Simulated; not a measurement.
# S2Hf2F2, r2SCAN: a self-consistent calculation at fixed positions

Program: an electronic-structure code (development build), plane waves with its own PAW datasets. The cell is a known structure type with other elements put in, at an estimated volume. It was generated, and needn't be a real material.

## Input

Lengths are in Å, energies in eV and positions fractional. Keys for the starting density, mixing and convergence are left out.

```yaml
crystal:
  lattice:
    - [3.825691, 0.0, 0.0]
    - [-1.912846, 3.313151, 0.0]
    - [-1.912846, 1.104384, 7.902094]
  atoms:
    - { symbol: S, position: [0.3911, 0.6089, 0.1733] }
    - { symbol: S, position: [0.6089, 0.3911, 0.8267] }
    - { symbol: Hf, position: [0.5, 0.5, 0.5] }
    - { symbol: F, position: [0.1673, 0.8327, 0.5019] }
    - { symbol: F, position: [0.8327, 0.1673, 0.4981] }
    - { symbol: Hf, position: [0.0, 0.0, 0.0] }
kpoints:
  mp_grid: { grid: [6, 6, 3], shift: [0.5, 0.5, 0.5] }
magnetization:
  spin_polarized: false
scf:
  occupations: { method: fermi_dirac }
  lower_state_search: "off"
hamiltonian:
  pseudopotentials: { kind: paw }
  xc: r2scan
basis:
  ecutwfc: 500
```

## Result

- Free energy: -34905.9266 eV per cell, -5817.6544 eV per atom (its zero depends on the PAW datasets)
- Energy extrapolated to zero smearing: -34905.8495 eV per cell
- Valence electrons: 78
- k-points at the start of the run: 33
- Spin: not polarised

Electrons near each atom are the smooth valence density's integral over a sphere (radii in Å: S 1.32, Hf 1.40, F 0.96). The spheres may overlap, only waves up to 11 Å⁻¹ are summed, and the values aren't ionic charges.

| Atom | Electrons |
|---|---|
| S 1 | 5.55 |
| S 2 | 5.55 |
| Hf 3 | 23.94 |
| F 4 | 6.83 |
| F 5 | 6.83 |
| Hf 6 | 23.95 |

Long-wave Fourier components of the smooth valence density, as its integral over the cell times exp(-iG·r), in electrons:

| h k l | d, Å | Re | Im |
|---|---|---|---|
| 0 0 1 | 7.902 | -8.40 | 0.00 |
| 0 0 2 | 3.951 | 47.7 | 0.00 |
| 0 1 0 | 3.281 | 0.91 | 0.00 |
| 1 0 0 | 3.281 | 0.91 | 0.00 |
| 1 -1 -1 | 3.281 | 0.91 | 0.00 |
| 1 -1 0 | 3.191 | 31.6 | 0.00 |
| 0 1 1 | 3.191 | 31.6 | 0.00 |
| 1 0 -1 | 3.191 | 31.6 | 0.00 |
| 0 1 -1 | 2.892 | 24.1 | 0.00 |
| 1 0 1 | 2.892 | 24.1 | 0.00 |
| 1 -1 -2 | 2.892 | 24.1 | 0.00 |
| 1 0 -2 | 2.716 | 9.54 | 0.00 |
| 1 -1 1 | 2.716 | 9.54 | 0.00 |
| 0 1 2 | 2.716 | 9.54 | 0.00 |

This state isn't known to be the ground state.
